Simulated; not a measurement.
# AgSe2Cr, PBE: a self-consistent calculation at fixed positions

Program: an electronic-structure code (development build), plane waves with its own PAW datasets. The cell is a known structure type with other elements put in, at an estimated volume. It was generated, and needn't be a real material.

## Input

Lengths are in Å, energies in eV and positions fractional. Keys for the starting density, mixing and convergence are left out.

```yaml
crystal:
  lattice:
    - [1.825709, 3.16222, 0.0]
    - [-1.825709, 3.16222, 0.0]
    - [0.0, -2.108147, 7.162518]
  atoms:
    - { symbol: Ag, position: [0.0, 0.0, 0.0] }
    - { symbol: Se, position: [0.142, 0.142, 0.426] }
    - { symbol: Se, position: [0.26, 0.26, 0.78] }
    - { symbol: Cr, position: [0.858, 0.858, 0.574] }
kpoints:
  mp_grid: { grid: [6, 6, 3], shift: [0.5, 0.5, 0.5] }
magnetization:
  spin_polarized: false
scf:
  occupations: { method: fermi_dirac, width: 0.0222 }
  lower_state_search: "off"
hamiltonian:
  pseudopotentials: { kind: paw }
  xc: pbe
basis:
  ecutwfc: 420
```

## Result

- Free energy: -21905.6774 eV per cell, -5476.4193 eV per atom (its zero depends on the PAW datasets)
- Energy extrapolated to zero smearing: -21905.6729 eV per cell
- Valence electrons: 65
- k-points at the start of the run: 33
- Spin: not polarised

Electrons near each atom are the smooth valence density's integral over a sphere (radii in Å: Ag 1.40, Se 1.40, Cr 1.40). The spheres may overlap, only waves up to 11 Å⁻¹ are summed, and the values aren't ionic charges.

| Atom | Electrons |
|---|---|
| Ag 1 | 18.02 |
| Se 2 | 15.32 |
| Se 3 | 15.25 |
| Cr 4 | 13.68 |

Long-wave Fourier components of the smooth valence density, as its integral over the cell times exp(-iG·r), in electrons:

| h k l | d, Å | Re | Im |
|---|---|---|---|
| 0 0 1 | 7.162 | -4.45 | 13.6 |
| 0 0 2 | 3.581 | 16.3 | 5.75 |
| 0 1 0 | 3.128 | 25.4 | -12.3 |
| 1 0 0 | 3.128 | 25.4 | -12.3 |
| 1 1 -1 | 3.128 | 25.4 | 12.3 |
| 0 1 -1 | 3.034 | -2.46 | 0.04 |
| 1 0 -1 | 3.034 | -2.46 | 0.04 |
| 1 1 0 | 3.034 | -2.46 | -0.04 |
| 0 1 1 | 2.725 | 4.33 | -1.94 |
| 1 0 1 | 2.725 | 4.33 | -1.94 |
| 1 1 -2 | 2.725 | 4.34 | 1.94 |
| 0 1 -2 | 2.547 | 3.62 | 7.83 |
| 1 0 -2 | 2.547 | 3.62 | 7.83 |
| 1 1 1 | 2.547 | 3.62 | -7.84 |

This state isn't known to be the ground state.
